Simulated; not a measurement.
# O6Ba2YRu, a composed functional: a self-consistent calculation at fixed positions

Program: an electronic-structure code (development build), plane waves with its own PAW datasets. The cell is strained, with displaced atoms. It was generated, and needn't be a real material.

## Input

Lengths are in Å, energies in eV and positions fractional. Keys for the starting density, mixing and convergence are left out.

```yaml
crystal:
  lattice:
    - [-0.024639, 4.015135, 4.106797]
    - [4.082761, -0.037046, 4.119204]
    - [4.099319, 4.0441, -0.053604]
  atoms:
    - { symbol: O, position: [0.797318, 0.228622, 0.257935] }
    - { symbol: O, position: [0.310441, 0.684485, 0.252985] }
    - { symbol: O, position: [0.301608, 0.729238, 0.708291] }
    - { symbol: O, position: [0.742491, 0.257014, 0.73393] }
    - { symbol: O, position: [0.256104, 0.262515, 0.776061] }
    - { symbol: O, position: [0.728207, 0.697726, 0.27959] }
    - { symbol: Ba, position: [0.200938, 0.22087, 0.279356] }
    - { symbol: Ba, position: [0.749746, 0.720269, 0.768197] }
    - { symbol: "Y", position: [0.996637, 0.000549, 0.011652] }
    - { symbol: Ru, position: [0.487244, 0.492822, 0.510428] }
kpoints:
  mp_grid: { grid: [4, 4, 4], shift: [0.5, 0.5, 0.0] }
magnetization:
  spin_polarized: false
scf:
  occupations: { method: fermi_dirac }
  lower_state_search: "off"
hamiltonian:
  pseudopotentials: { kind: paw }
  xc: { exchange: r2scan, correlation: pbesol }
basis:
  ecutwfc: 500
```

## Result

- Free energy: -25143.2044 eV per cell, -2514.3204 eV per atom (its zero depends on the PAW datasets)
- Energy extrapolated to zero smearing: -25143.0716 eV per cell
- Valence electrons: 83
- k-points at the start of the run: 32
- Spin: not polarised

Electrons near each atom are the smooth valence density's integral over a sphere (radii in Å: O 0.95, Ba 1.40, Y 1.40, Ru 1.40). The spheres may overlap, only waves up to 11 Å⁻¹ are summed, and the values aren't ionic charges.

| Atom | Electrons |
|---|---|
| O 1 | 5.84 |
| O 2 | 5.84 |
| O 3 | 5.82 |
| O 4 | 5.79 |
| O 5 | 5.80 |
| O 6 | 5.80 |
| Ba 7 | 7.48 |
| Ba 8 | 7.40 |
| Y 9 | 9.41 |
| Ru 10 | 16.62 |

Long-wave Fourier components of the smooth valence density, as its integral over the cell times exp(-iG·r), in electrons:

| h k l | d, Å | Re | Im |
|---|---|---|---|
| 0 0 1 | 4.768 | -7.65 | 0.10 |
| 0 1 0 | 4.743 | -9.35 | -1.48 |
| 1 0 0 | 4.723 | -6.22 | -0.09 |
| 1 1 1 | 4.686 | -11.2 | -1.32 |
| 1 1 0 | 4.139 | 19.5 | -5.46 |
| 0 1 1 | 4.103 | 18.3 | -1.84 |
| 1 0 1 | 4.048 | 18.6 | -2.42 |
| 1 0 -1 | 2.929 | 12.2 | 3.53 |
| 0 1 -1 | 2.918 | 12.3 | -0.07 |
| 1 2 1 | 2.900 | 11.9 | 3.57 |
| 1 -1 0 | 2.885 | 13.6 | 6.20 |
| 1 1 2 | 2.879 | 11.5 | -3.12 |
| 2 1 1 | 2.871 | 11.1 | 0.35 |
| 1 1 -1 | 2.507 | -2.37 | 0.50 |

This state isn't known to be the ground state.
